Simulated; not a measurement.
# Hg2I2, r2SCAN: a self-consistent calculation at fixed positions

Program: an electronic-structure code (development build), plane waves with its own PAW datasets. The cell is strained, with displaced atoms. It was generated, and needn't be a real material.

## Input

Lengths are in Å, energies in eV and positions fractional. Keys for the starting density, mixing and convergence are left out.

```yaml
crystal:
  lattice:
    - [0.008612, 4.864708, 0.056925]
    - [4.758013, 0.008612, 0.001708]
    - [2.381298, 2.36954, -5.546687]
  atoms:
    - { symbol: Hg, position: [0.100352, 0.054526, 0.79177] }
    - { symbol: Hg, position: [0.844521, 0.902481, 0.240196] }
    - { symbol: I, position: [0.363108, 0.325121, 0.308859] }
    - { symbol: I, position: [0.685704, 0.657706, 0.679357] }
kpoints:
  mp_grid: { grid: [4, 4, 3], shift: [0.5, 0.5, 0.5] }
magnetization:
  spin_polarized: false
scf:
  occupations: { method: fermi_dirac }
  lower_state_search: "off"
hamiltonian:
  pseudopotentials: { kind: paw }
  xc: r2scan
basis:
  ecutwfc: 500
```

## Result

- Free energy: -42712.3090 eV per cell, -10678.0772 eV per atom (its zero depends on the PAW datasets)
- Energy extrapolated to zero smearing: -42712.3090 eV per cell
- Valence electrons: 74
- k-points at the start of the run: 24
- Spin: not polarised

Electrons near each atom are the smooth valence density's integral over a sphere (radii in Å: Hg 1.40, I 1.40). The spheres may overlap, only waves up to 11 Å⁻¹ are summed, and the values aren't ionic charges.

| Atom | Electrons |
|---|---|
| Hg 1 | 18.63 |
| Hg 2 | 18.74 |
| I 3 | 15.14 |
| I 4 | 15.22 |

Long-wave Fourier components of the smooth valence density, as the integral over the cell of the density times exp(-iG·r), in electrons:

| h k l | d, Å | Re | Im |
|---|---|---|---|
| 0 0 1 | 5.575 | -5.77 | -0.99 |
| 1 0 0 | 4.497 | 8.06 | 5.91 |
| 1 0 1 | 4.420 | 11.2 | 3.60 |
| 0 1 0 | 4.377 | 14.7 | 3.05 |
| 0 1 1 | 4.375 | 3.44 | -0.73 |
| 1 1 1 | 3.407 | 48.9 | 4.23 |
| 1 -1 0 | 3.395 | 47.7 | -3.60 |
| 1 0 -1 | 2.987 | 5.38 | -7.82 |
| 0 1 -1 | 2.930 | 12.4 | -1.44 |
| 1 1 0 | 2.930 | -2.54 | 3.07 |
| 0 1 2 | 2.928 | 2.29 | 3.61 |
| 1 -1 -1 | 2.921 | -10.9 | 1.22 |
| 1 0 2 | 2.920 | 8.98 | -1.24 |
| 1 1 2 | 2.885 | -5.37 | 0.28 |

This state isn't known to be the ground state.
